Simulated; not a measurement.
# Na6O5Pb, r2SCAN: a self-consistent calculation at fixed positions

Program: an electronic-structure code (development build), plane waves with its own PAW datasets. The cell is a slab in vacuum. It was generated, and needn't be a real material.

## Input

Lengths are in Å, energies in eV and positions fractional. Keys for the starting density, mixing and convergence are left out.

```yaml
crystal:
  lattice:
    - [5.867526, 0.0, 0.0]
    - [2.798331, 5.519196, 0.0]
    - [0.0, 0.0, 21.06044907]
  atoms:
    - { symbol: Na, position: [0.038973, 0.025965, 0.55945111] }
    - { symbol: Na, position: [0.358816, 0.407909, 0.41089588] }
    - { symbol: Na, position: [0.546575, 0.023039, 0.51138269] }
    - { symbol: Na, position: [0.76005, 0.577425, 0.40765568] }
    - { symbol: O, position: [0.924949, 0.298609, 0.48209365] }
    - { symbol: O, position: [0.189518, 0.7355, 0.47970869] }
    - { symbol: O, position: [0.671771, 0.76468, 0.5961937] }
    - { symbol: O, position: [0.390594, 0.316245, 0.59639987] }
    - { symbol: O, position: [0.500936, 0.006291, 0.40697947] }
    - { symbol: Na, position: [0.539875, 0.526688, 0.53437204] }
    - { symbol: Na, position: [0.037814, 0.528897, 0.53683422] }
    - { symbol: Pb, position: [0.133969, 0.999688, 0.40360013] }
kpoints:
  mp_grid: { grid: [4, 3, 1], shift: [0.0, 0.0, 0.0] }
magnetization:
  spin_polarized: false
scf:
  occupations: { method: fermi_dirac }
  lower_state_search: "off"
hamiltonian:
  pseudopotentials: { kind: paw }
  xc: r2scan
efield:
  axis: 3
  dipole_correction: true
basis:
  ecutwfc: 500
```

## Result

- Free energy: -23691.7332 eV per cell, -1974.3111 eV per atom (its zero depends on the PAW datasets)
- Energy extrapolated to zero smearing: -23691.5665 eV per cell
- Valence electrons: 98
- k-points at the start of the run: 7
- Spin: not polarised

Electrons near each atom are the smooth valence density's integral over a sphere (radii in Å: Na 1.40, O 0.95, Pb 1.40). The spheres may overlap, only waves up to 11 Å⁻¹ are summed, and the values aren't ionic charges.

| Atom | Electrons |
|---|---|
| Na 1 | 8.30 |
| Na 2 | 8.35 |
| Na 3 | 8.43 |
| Na 4 | 8.35 |
| O 5 | 5.61 |
| O 6 | 5.63 |
| O 7 | 5.35 |
| O 8 | 5.35 |
| O 9 | 5.61 |
| Na 10 | 8.53 |
| Na 11 | 8.60 |
| Pb 12 | 12.05 |

Long-wave Fourier components of the smooth valence density, as the integral over the cell of the density times exp(-iG·r), in electrons:

| h k l | d, Å | Re | Im |
|---|---|---|---|
| 0 0 1 | 21.060 | -87.6 | -7.39 |
| 0 0 2 | 10.530 | 60.4 | 10.6 |
| 0 0 3 | 7.020 | -26.5 | -7.45 |
| 0 1 0 | 5.519 | -0.41 | 0.19 |
| 0 1 1 | 5.339 | 0.63 | -3.54 |
| 0 1 -1 | 5.339 | 1.86 | 3.12 |
| 0 0 4 | 5.265 | -2.67 | -1.00 |
| 1 0 0 | 5.233 | -2.64 | -7.18 |
| 1 1 0 | 5.128 | -2.42 | -6.23 |
| 1 0 1 | 5.079 | -2.51 | 4.86 |
| 1 0 -1 | 5.079 | 5.80 | 7.33 |
| 1 1 1 | 4.982 | -3.73 | 3.44 |
| 1 1 -1 | 4.982 | 6.78 | 7.05 |
| 0 1 2 | 4.888 | -2.08 | 5.20 |

This state isn't known to be the ground state.
